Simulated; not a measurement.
# Pt2In4, PBE: a self-consistent calculation at fixed positions

Program: an electronic-structure code (development build), plane waves with its own PAW datasets. The cell is a known structure type with other elements put in, at an estimated volume. It was generated, and needn't be a real material.

## Input

Lengths are in Å, energies in eV and positions fractional. Keys for the starting density, mixing and convergence are left out.

```yaml
crystal:
  lattice:
    - [6.816936, 0.0, 0.0]
    - [0.0, 6.35712, 0.0]
    - [0.0, 0.0, 3.205511]
  atoms:
    - { symbol: Pt, position: [0.0, 0.0, 0.0] }
    - { symbol: Pt, position: [0.5, 0.5, 0.5] }
    - { symbol: In, position: [0.625, 0.17, 0.0] }
    - { symbol: In, position: [0.375, 0.83, 0.0] }
    - { symbol: In, position: [0.125, 0.33, 0.5] }
    - { symbol: In, position: [0.875, 0.67, 0.5] }
kpoints:
  mp_grid: { grid: [3, 3, 6], shift: [0.0, 0.0, 0.0] }
magnetization:
  spin_polarized: false
scf:
  occupations: { method: fermi_dirac }
  lower_state_search: "off"
hamiltonian:
  pseudopotentials: { kind: paw }
  xc: pbe
basis:
  ecutwfc: 420
```

## Result

- Free energy: -47438.5552 eV per cell, -7906.4259 eV per atom (its zero depends on the PAW datasets)
- Energy extrapolated to zero smearing: -47438.4876 eV per cell
- Valence electrons: 88
- k-points at the start of the run: 16
- Spin: not polarised

Electrons near each atom are the smooth valence density's integral over a sphere (radii in Å: Pt 1.40, In 1.40). The spheres may overlap, only waves up to 11 Å⁻¹ are summed, and the values aren't ionic charges.

| Atom | Electrons |
|---|---|
| Pt 1 | 16.95 |
| Pt 2 | 16.95 |
| In 3 | 11.50 |
| In 4 | 11.50 |
| In 5 | 11.50 |
| In 6 | 11.50 |

Long-wave Fourier components of the smooth valence density, as its integral over the cell times exp(-iG·r), in electrons:

| h k l | d, Å | Re | Im |
|---|---|---|---|
| 1 1 0 | 4.649 | 15.3 | 0.00 |
| 1 -1 0 | 4.649 | 15.3 | 0.00 |
| 2 0 0 | 3.409 | 24.2 | 0.00 |
| 0 2 0 | 3.179 | 6.01 | 0.00 |
| 2 1 0 | 3.004 | -26.4 | 0.00 |
| 2 -1 0 | 3.004 | 26.4 | 0.00 |
| 1 0 1 | 2.901 | 0.35 | 0.00 |
| 1 0 -1 | 2.901 | 0.35 | 0.00 |
| 1 2 0 | 2.881 | 17.4 | 0.00 |
| 1 -2 0 | 2.881 | -17.4 | 0.00 |
| 0 1 1 | 2.862 | 34.7 | 0.00 |
| 0 1 -1 | 2.862 | 34.7 | 0.00 |
| 1 1 1 | 2.639 | 16.5 | 0.00 |
| 1 1 -1 | 2.639 | 16.5 | 0.00 |

This state isn't known to be the ground state.
